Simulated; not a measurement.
# O8Cr2Nd2, a composed functional: a self-consistent calculation at fixed positions

Program: an electronic-structure code (development build), plane waves with its own PAW datasets. The cell matches entry 1532137 of the Crystallography Open Database, at 1.026 times its volume per atom.

## Input

Lengths are in Å, energies in eV and positions fractional. Keys for the starting density, mixing and convergence are left out.

```yaml
crystal:
  lattice:
    - [-3.66478554, 3.66478554, 3.20681344]
    - [3.66478554, -3.66478554, 3.20681344]
    - [3.66478554, 3.66478554, -3.20681344]
  atoms:
    - { symbol: O, position: [0.63, 0.202, 0.428] }
    - { symbol: O, position: [0.202, 0.274, 0.572] }
    - { symbol: O, position: [0.274, 0.202, 0.072] }
    - { symbol: O, position: [0.202, 0.63, 0.928] }
    - { symbol: O, position: [0.37, 0.798, 0.572] }
    - { symbol: O, position: [0.798, 0.37, 0.072] }
    - { symbol: O, position: [0.726, 0.798, 0.928] }
    - { symbol: O, position: [0.798, 0.726, 0.428] }
    - { symbol: Cr, position: [0.625, 0.375, 0.25] }
    - { symbol: Cr, position: [0.375, 0.625, 0.75] }
    - { symbol: Nd, position: [0.875, 0.125, 0.75] }
    - { symbol: Nd, position: [0.125, 0.875, 0.25] }
kpoints:
  mp_grid: { grid: [4, 4, 4], shift: [0.5, 0.5, 0.5] }
magnetization:
  spin_polarized: false
scf:
  occupations: { method: fermi_dirac, width: 0.0152 }
  lower_state_search: "off"
hamiltonian:
  pseudopotentials: { kind: paw }
  xc: { exchange: { slater: 0.79, pbe: 0.21 }, correlation: pbesol }
basis:
  ecutwfc: 420
```

## Result

- Free energy: -25348.6842 eV per cell, -2112.3904 eV per atom (its zero depends on the PAW datasets)
- Energy extrapolated to zero smearing: -25348.6652 eV per cell
- Valence electrons: 104
- k-points at the start of the run: 11
- Spin: not polarised

Electrons near each atom are the smooth valence density's integral over a sphere (radii in Å: O 0.95, Cr 1.40, Nd 1.40). The spheres may overlap, only waves up to 11 Å⁻¹ are summed, and the values aren't ionic charges.

| Atom | Electrons |
|---|---|
| O 1 | 5.64 |
| O 2 | 5.64 |
| O 3 | 5.64 |
| O 4 | 5.64 |
| O 5 | 5.64 |
| O 6 | 5.64 |
| O 7 | 5.64 |
| O 8 | 5.64 |
| Cr 9 | 15.94 |
| Cr 10 | 15.94 |
| Nd 11 | 11.50 |
| Nd 12 | 11.50 |

Long-wave Fourier components of the smooth valence density, as its integral over the cell times exp(-iG·r), in electrons:

| h k l | d, Å | Re | Im |
|---|---|---|---|
| 0 1 0 | 4.827 | -4.85 | 0.00 |
| 0 1 -1 | 4.827 | 4.85 | 0.00 |
| 1 0 0 | 4.827 | -4.85 | 0.00 |
| 1 0 -1 | 4.827 | -4.85 | 0.00 |
| 1 -1 1 | 3.665 | -44.1 | 0.00 |
| 1 -1 -1 | 3.665 | 44.1 | 0.00 |
| 0 1 1 | 2.919 | -14.3 | 0.00 |
| 0 1 -2 | 2.919 | 14.3 | 0.00 |
| 1 0 1 | 2.919 | 14.3 | 0.00 |
| 1 0 -2 | 2.919 | 14.3 | 0.00 |
| 1 -2 0 | 2.919 | 14.3 | 0.00 |
| 1 -2 1 | 2.919 | 14.3 | 0.00 |
| 2 -1 0 | 2.919 | 14.3 | 0.00 |
| 2 -1 -1 | 2.919 | -14.3 | 0.00 |

This state isn't known to be the ground state.
